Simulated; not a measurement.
# LaTlSc3, PBE: a self-consistent calculation at fixed positions

Program: an electronic-structure code (development build), plane waves with its own PAW datasets. The cell is a known structure type with other elements put in, at an estimated volume. It was generated, and needn't be a real material.

## Input

Lengths are in Å, energies in eV and positions fractional. Keys for the starting density, mixing and convergence are left out.

```yaml
crystal:
  lattice:
    - [4.910914, 0.0, 0.0]
    - [0.0, 4.910914, 0.0]
    - [0.0, 0.0, 4.910914]
  atoms:
    - { symbol: La, position: [0.0, 0.0, 0.0] }
    - { symbol: Tl, position: [0.5, 0.5, 0.5] }
    - { symbol: Sc, position: [0.0, 0.5, 0.5] }
    - { symbol: Sc, position: [0.5, 0.0, 0.5] }
    - { symbol: Sc, position: [0.5, 0.5, 0.0] }
kpoints:
  mp_grid: { grid: [4, 4, 4], shift: [0.5, 0.5, 0.5] }
magnetization:
  spin_polarized: false
scf:
  occupations: { method: fermi_dirac }
  lower_state_search: "off"
hamiltonian:
  pseudopotentials: { kind: paw }
  xc: pbe
basis:
  ecutwfc: 420
```

## Result

- Free energy: -24097.1376 eV per cell, -4819.4275 eV per atom (its zero depends on the PAW datasets)
- Energy extrapolated to zero smearing: -24097.0054 eV per cell
- Valence electrons: 57
- k-points at the start of the run: 4
- Spin: not polarised

Electrons near each atom are the smooth valence density's integral over a sphere (radii in Å: La 1.40, Tl 1.40, Sc 1.40). The spheres may overlap, only waves up to 11 Å⁻¹ are summed, and the values aren't ionic charges.

| Atom | Electrons |
|---|---|
| La 1 | 8.27 |
| Tl 2 | 12.20 |
| Sc 3 | 9.86 |
| Sc 4 | 9.86 |
| Sc 5 | 9.86 |

Long-wave Fourier components of the smooth valence density, as its integral over the cell times exp(-iG·r), in electrons:

| h k l | d, Å | Re | Im |
|---|---|---|---|
| 0 0 1 | 4.911 | -11.5 | 0.00 |
| 0 1 0 | 4.911 | -11.5 | 0.00 |
| 1 0 0 | 4.911 | -11.5 | 0.00 |
| 0 1 1 | 3.473 | 5.86 | 0.00 |
| 0 1 -1 | 3.473 | 5.86 | 0.00 |
| 1 0 1 | 3.473 | 5.86 | 0.00 |
| 1 0 -1 | 3.473 | 5.86 | 0.00 |
| 1 1 0 | 3.473 | 5.86 | 0.00 |
| 1 -1 0 | 3.473 | 5.86 | 0.00 |
| 1 1 1 | 2.835 | 15.1 | 0.00 |
| 1 1 -1 | 2.835 | 15.1 | 0.00 |
| 1 -1 1 | 2.835 | 15.1 | 0.00 |
| 1 -1 -1 | 2.835 | 15.1 | 0.00 |
| 0 0 2 | 2.455 | 23.7 | 0.00 |

This state isn't known to be the ground state.
